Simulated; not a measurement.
# CeCo2Mg, PBE: a self-consistent calculation at fixed positions

Program: an electronic-structure code (development build), plane waves with its own PAW datasets. The cell is a known structure type with other elements put in, at an estimated volume, with no exact symmetry. It was generated, and needn't be a real material.

## Input

Lengths are in Å, energies in eV and positions fractional. Keys for the starting density, mixing and convergence are left out.

```yaml
crystal:
  lattice:
    - [-0.017978, 3.398256, 3.359954]
    - [3.454375, -0.045988, 3.387964]
    - [3.427833, 3.399724, -0.019446]
  atoms:
    - { symbol: Ce, position: [0.011195, 0.983898, 0.995737] }
    - { symbol: Co, position: [0.22068, 0.280911, 0.251047], spin: 2.96, spin_axis: [0.0, 0.0, 1.0] }
    - { symbol: Co, position: [0.760891, 0.770921, 0.737979], spin: 2.96, spin_axis: [0.86603, 0.0, -0.5] }
    - { symbol: Mg, position: [0.510696, 0.493219, 0.529319] }
kpoints:
  mp_grid: { grid: [5, 5, 5], shift: [0.0, 0.0, 0.0] }
magnetization:
  noncollinear: true
  spin_orbit: false
scf:
  occupations: { method: cold, width: 0.276 }
hamiltonian:
  pseudopotentials: { kind: paw }
  xc: pbe
basis:
  ecutwfc: 420
```

## Result

The moments were held by a constraint that the input above leaves out: spin_locking {"lock_directions": true}.

- Free energy: -18751.0164 eV per cell, -4687.7541 eV per atom (its zero depends on the PAW datasets)
- Energy extrapolated to zero smearing: -18751.0449 eV per cell
- Valence electrons: 56
- k-points at the start of the run: 63
- Spin: spinor wavefunctions
- Total spin moment of the cell: about (0.2, 0.0, 0.1) μB

Electrons near each atom are the smooth valence density's integral over a sphere (radii in Å: Ce 1.40, Co 1.39, Mg 1.40). The spheres may overlap, only waves up to 11 Å⁻¹ are summed, and the values aren't ionic charges. The spin moments are the program's own, under a smooth weight round each atom that overlaps its neighbours', so an atom can show some of a neighbour's spin and they needn't add up to the total.

| Atom | Electrons | Spin moment (x, y, z), μB |
|---|---|---|
| Ce 1 | 9.37 | -0.15, 0.00, -0.08 |
| Co 2 | 16.35 | -0.01, 0.00, 0.50 |
| Co 3 | 16.34 | 0.46, 0.00, -0.27 |
| Mg 4 | 8.95 | -0.01, 0.00, -0.01 |

Long-wave Fourier components of the smooth valence density, as its integral over the cell times exp(-iG·r), in electrons:

| h k l | d, Å | Re | Im |
|---|---|---|---|
| 0 1 0 | 3.986 | -2.16 | 0.48 |
| 0 0 1 | 3.945 | -2.32 | 1.60 |
| 1 0 0 | 3.942 | 2.29 | 0.28 |
| 1 1 1 | 3.915 | -2.69 | 2.14 |
| 0 1 1 | 3.450 | -13.6 | 3.13 |
| 1 0 1 | 3.421 | -13.8 | -4.62 |
| 1 1 0 | 3.383 | -13.5 | 2.80 |
| 1 -1 0 | 2.445 | 30.7 | 3.62 |
| 0 1 -1 | 2.423 | 30.8 | -2.70 |
| 1 2 1 | 2.418 | 30.6 | -5.72 |
| 1 1 2 | 2.414 | 30.8 | -3.00 |
| 1 0 -1 | 2.413 | 30.9 | 0.98 |
| 2 1 1 | 2.389 | 30.4 | -2.03 |
| 0 2 1 | 2.087 | -2.16 | 0.39 |

An open f shell has many self-consistent states, and a run often ends in a higher one.
